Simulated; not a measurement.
# Li4GaInCd, PBE: a self-consistent calculation at fixed positions

Program: an electronic-structure code (development build), plane waves with its own PAW datasets. The cell is a known structure type with other elements put in, at an estimated volume. It was generated, and needn't be a real material.

## Input

Lengths are in Å, energies in eV and positions fractional. Keys for the starting density, mixing and convergence are left out.

```yaml
crystal:
  lattice:
    - [3.581494, 0.0, 0.0]
    - [-1.790747, 3.101665, 0.0]
    - [0.0, 0.0, 11.640999]
  atoms:
    - { symbol: Li, position: [0.0, 0.0, 0.342] }
    - { symbol: Li, position: [0.3333, 0.6667, 0.102] }
    - { symbol: Ga, position: [0.3333, 0.6667, 0.286] }
    - { symbol: In, position: [0.3333, 0.6667, 0.804] }
    - { symbol: Cd, position: [0.0, 0.0, 0.537] }
    - { symbol: Li, position: [0.6667, 0.3333, 0.923] }
    - { symbol: Li, position: [0.3333, 0.6667, 0.611] }
kpoints:
  mp_grid: { grid: [6, 6, 2], shift: [0.0, 0.0, 0.5] }
magnetization:
  spin_polarized: false
scf:
  occupations: { method: fermi_dirac }
  lower_state_search: "off"
hamiltonian:
  pseudopotentials: { kind: paw }
  xc: pbe
basis:
  ecutwfc: 420
```

## Result

- Free energy: -18449.7010 eV per cell, -2635.6716 eV per atom (its zero depends on the PAW datasets)
- Energy extrapolated to zero smearing: -18449.6569 eV per cell
- Valence electrons: 58
- k-points at the start of the run: 21
- Spin: not polarised

Electrons near each atom are the smooth valence density's integral over a sphere (radii in Å: Li 1.40, Ga 1.40, In 1.40, Cd 1.40). The spheres may overlap, only waves up to 11 Å⁻¹ are summed, and the values aren't ionic charges.

| Atom | Electrons |
|---|---|
| Li 1 | 3.56 |
| Li 2 | 2.70 |
| Ga 3 | 11.99 |
| In 4 | 11.53 |
| Cd 5 | 18.88 |
| Li 6 | 2.90 |
| Li 7 | 3.69 |

Long-wave Fourier components of the smooth valence density, as its integral over the cell times exp(-iG·r), in electrons:

| h k l | d, Å | Re | Im |
|---|---|---|---|
| 0 0 1 | 11.641 | -16.5 | 2.98 |
| 0 0 2 | 5.821 | -1.61 | 3.53 |
| 0 0 3 | 3.880 | -10.6 | 14.9 |
| 0 1 0 | 3.102 | 4.35 | 16.3 |
| 1 0 0 | 3.102 | 4.35 | -16.3 |
| 1 -1 0 | 3.102 | 4.34 | 16.3 |
| 0 1 1 | 2.997 | -12.9 | 1.03 |
| 0 1 -1 | 2.997 | -17.2 | -2.87 |
| 1 0 1 | 2.997 | -17.2 | 2.87 |
| 1 0 -1 | 2.997 | -12.9 | -1.03 |
| 1 -1 1 | 2.997 | -12.9 | 1.03 |
| 1 -1 -1 | 2.997 | -17.2 | -2.87 |
| 0 0 4 | 2.910 | 9.85 | -25.7 |
| 0 1 2 | 2.737 | 13.4 | -18.6 |

This state isn't known to be the ground state.
